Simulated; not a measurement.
# PrW2Si2, PBE: a self-consistent calculation at fixed positions

Program: an electronic-structure code (development build), plane waves with its own PAW datasets. The cell is a known structure type with other elements put in, at an estimated volume. It was generated, and needn't be a real material.

## Input

Lengths are in Å, energies in eV and positions fractional. Keys for the starting density, mixing and convergence are left out.

```yaml
crystal:
  lattice:
    - [0.0, 4.11255006, 0.0]
    - [4.11255006, 0.0, 0.0]
    - [2.05627453, 2.05627453, -5.18560001]
  atoms:
    - { symbol: Pr, position: [0.0, 0.0, 0.0], spin: 2, spin_axis: [1.0, 0.0, 0.0] }
    - { symbol: W, position: [0.75, 0.25, 0.5], spin: 1, spin_axis: [-0.5, 0.86602, 0.0] }
    - { symbol: W, position: [0.25, 0.75, 0.5], spin: 1, spin_axis: [-0.49999, -0.86603, 0.0] }
    - { symbol: Si, position: [0.378, 0.378, 0.244] }
    - { symbol: Si, position: [0.622, 0.622, 0.756] }
kpoints:
  mp_grid: { grid: [5, 5, 4], shift: [0.5, 0.5, 0.5] }
magnetization:
  noncollinear: true
  spin_orbit: false
scf:
  occupations: { method: fermi_dirac }
hamiltonian:
  pseudopotentials: { kind: paw }
  xc: pbe
basis:
  ecutwfc: 420
```

## Result

- Free energy: -28977.0722 eV per cell, -5795.4144 eV per atom (its zero depends on the PAW datasets)
- Energy extrapolated to zero smearing: -28976.9563 eV per cell
- Valence electrons: 49
- k-points at the start of the run: 30
- Spin: spinor wavefunctions
- Total spin moment of the cell: about (2.2, 0.0, 0.0) μB

Electrons near each atom are the smooth valence density's integral over a sphere (radii in Å: Pr 1.40, W 1.40, Si 1.40). The spheres may overlap, only waves up to 11 Å⁻¹ are summed, and the values aren't ionic charges. The spin moments are the program's own, under a smooth weight round each atom that overlaps its neighbours', so an atom can show some of a neighbour's spin and they needn't add up to the total.

| Atom | Electrons | Spin moment (x, y, z), μB |
|---|---|---|
| Pr 1 | 10.50 | 1.83, 0.01, 0.00 |
| W 2 | 12.72 | 0.02, 0.00, 0.00 |
| W 3 | 12.72 | 0.02, 0.00, 0.00 |
| Si 4 | 4.06 | 0.00, 0.00, 0.00 |
| Si 5 | 4.06 | 0.00, 0.00, 0.00 |

Long-wave Fourier components of the smooth valence density, as its integral over the cell times exp(-iG·r), in electrons:

| h k l | d, Å | Re | Im |
|---|---|---|---|
| 0 0 1 | 5.186 | -12.6 | 0.00 |
| 0 1 0 | 3.823 | 4.81 | 0.00 |
| 0 1 1 | 3.823 | 4.81 | 0.00 |
| 1 0 0 | 3.823 | 4.81 | 0.00 |
| 1 0 1 | 3.823 | 4.81 | 0.00 |
| 1 1 1 | 2.908 | -6.79 | 0.00 |
| 1 -1 0 | 2.908 | -6.79 | 0.00 |
| 0 1 2 | 2.646 | 5.62 | 0.00 |
| 1 0 2 | 2.646 | 5.62 | 0.00 |
| 0 1 -1 | 2.646 | 5.62 | 0.00 |
| 1 0 -1 | 2.646 | 5.62 | 0.00 |
| 0 0 2 | 2.593 | 15.1 | 0.00 |
| 1 1 2 | 2.536 | 16.0 | 0.00 |
| 1 -1 1 | 2.536 | 16.0 | 0.00 |

This state isn't known to be the ground state. An open f shell has many self-consistent states, and a run often ends in a higher one.
